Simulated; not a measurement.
# Na2Ge2Al2, PBE with spin-orbit coupling: a self-consistent calculation at fixed positions

Program: an electronic-structure code (development build), plane waves with its own PAW datasets. The cell is strained, with displaced atoms. It was generated, and needn't be a real material.

## Input

Lengths are in Å, energies in eV and positions fractional. Keys for the starting density, mixing and convergence are left out.

```yaml
crystal:
  lattice:
    - [4.19706, -0.07578, 0.000651]
    - [-0.07578, 4.234201, -0.002077]
    - [0.00116, -0.003705, 7.590969]
  atoms:
    - { symbol: Na, position: [0.339762, 0.269663, 0.638987] }
    - { symbol: Na, position: [0.716845, 0.681092, 0.353307] }
    - { symbol: Ge, position: [0.285088, 0.249534, 0.238057] }
    - { symbol: Ge, position: [0.702776, 0.796999, 0.814918] }
    - { symbol: Al, position: [0.702715, 0.276608, 0.026481] }
    - { symbol: Al, position: [0.249346, 0.751219, 0.974301] }
kpoints:
  mp_grid: { grid: [4, 4, 3], shift: [0.0, 0.5, 0.0] }
magnetization:
  noncollinear: true
  spin_orbit: true
scf:
  occupations: { method: fermi_dirac }
hamiltonian:
  pseudopotentials: { kind: paw_fr }
  xc: pbe
basis:
  ecutwfc: 420
```

## Result

- Free energy: -12638.0279 eV per cell, -2106.3380 eV per atom (its zero depends on the PAW datasets)
- Energy extrapolated to zero smearing: -12638.0186 eV per cell
- Valence electrons: 52
- k-points at the start of the run: 24
- Spin: spinor wavefunctions, with every site's spin moment under 0.01 μB

Electrons near each atom are the smooth valence density's integral over a sphere (radii in Å: Na 1.40, Ge 1.40, Al 1.40). The spheres may overlap, only waves up to 11 Å⁻¹ are summed, and the values aren't ionic charges.

| Atom | Electrons |
|---|---|
| Na 1 | 8.26 |
| Na 2 | 8.31 |
| Ge 3 | 12.97 |
| Ge 4 | 13.17 |
| Al 5 | 2.12 |
| Al 6 | 2.14 |

Long-wave Fourier components of the smooth valence density, as the integral over the cell of the density times exp(-iG·r), in electrons:

| h k l | d, Å | Re | Im |
|---|---|---|---|
| 0 0 1 | 7.591 | 0.34 | -1.34 |
| 0 1 0 | 4.232 | -0.90 | -1.06 |
| 1 0 0 | 4.195 | -11.8 | 0.71 |
| 0 0 2 | 3.796 | -19.7 | 6.15 |
| 0 1 -1 | 3.698 | 13.5 | -0.69 |
| 0 1 1 | 3.695 | -6.56 | 8.59 |
| 1 0 1 | 3.672 | -7.98 | 0.67 |
| 1 0 -1 | 3.671 | 11.2 | 5.19 |
| 1 -1 0 | 3.034 | 29.2 | -1.26 |
| 1 1 0 | 2.927 | -28.4 | 2.36 |
| 0 1 -2 | 2.827 | 19.1 | 2.47 |
| 0 1 2 | 2.824 | -21.2 | 2.78 |
| 1 -1 1 | 2.818 | -10.4 | 1.89 |
| 1 -1 -1 | 2.817 | 1.47 | 6.89 |

This state isn't known to be the ground state.
